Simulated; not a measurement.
# Cl2Gd2C, PBE: a self-consistent calculation at fixed positions

Program: an electronic-structure code (development build), plane waves with its own PAW datasets. The cell is disordered. It was generated, and needn't be a real material.

## Input

Lengths are in Å, energies in eV and positions fractional. Keys for the starting density, mixing and convergence are left out.

```yaml
crystal:
  lattice:
    - [5.121262, -0.433207, 0.482594]
    - [0.357766, 4.921704, 0.680163]
    - [1.217456, -0.712119, 5.186792]
  atoms:
    - { symbol: Cl, position: [0.191108, 0.972147, 0.319084] }
    - { symbol: Cl, position: [0.351103, 0.623471, 0.986286] }
    - { symbol: Gd, position: [0.814845, 0.480901, 0.416034] }
    - { symbol: Gd, position: [0.866131, 0.985174, 0.906081] }
    - { symbol: C, position: [0.239355, 0.403554, 0.641661] }
kpoints:
  mp_grid: { grid: [4, 4, 4], shift: [0.0, 0.5, 0.5] }
magnetization:
  spin_polarized: false
scf:
  occupations: { method: fermi_dirac }
  lower_state_search: "off"
hamiltonian:
  pseudopotentials: { kind: paw }
  xc: pbe
basis:
  ecutwfc: 420
```

## Result

- Free energy: -21059.9419 eV per cell, -4211.9884 eV per atom (its zero depends on the PAW datasets)
- Energy extrapolated to zero smearing: -21059.0600 eV per cell
- Valence electrons: 54
- k-points at the start of the run: 32
- Spin: not polarised

Electrons near each atom are the smooth valence density's integral over a sphere (radii in Å: Cl 1.28, Gd 1.40, C 1.06). The spheres may overlap, only waves up to 11 Å⁻¹ are summed, and the values aren't ionic charges.

| Atom | Electrons |
|---|---|
| Cl 1 | 6.22 |
| Cl 2 | 6.21 |
| Gd 3 | 15.78 |
| Gd 4 | 15.77 |
| C 5 | 3.18 |

Long-wave Fourier components of the smooth valence density, as its integral over the cell times exp(-iG·r), in electrons:

| h k l | d, Å | Re | Im |
|---|---|---|---|
| 0 0 1 | 5.081 | 0.45 | -1.05 |
| 0 1 0 | 4.981 | -1.32 | 2.40 |
| 1 0 0 | 4.880 | 14.0 | 10.7 |
| 1 0 1 | 4.286 | -1.85 | -1.76 |
| 0 1 1 | 3.589 | 17.2 | 12.7 |
| 0 1 -1 | 3.526 | 16.4 | -0.98 |
| 1 -1 0 | 3.494 | 4.39 | 0.12 |
| 1 1 0 | 3.478 | 8.27 | -2.71 |
| 1 1 1 | 3.266 | -2.76 | 20.1 |
| 1 -1 1 | 3.232 | -4.39 | 26.4 |
| 1 0 -1 | 3.057 | 0.05 | -2.42 |
| 1 0 2 | 2.632 | -11.8 | 16.2 |
| 1 -1 -1 | 2.621 | 20.3 | 8.93 |
| 1 1 -1 | 2.589 | 21.3 | 12.0 |

This state isn't known to be the ground state.
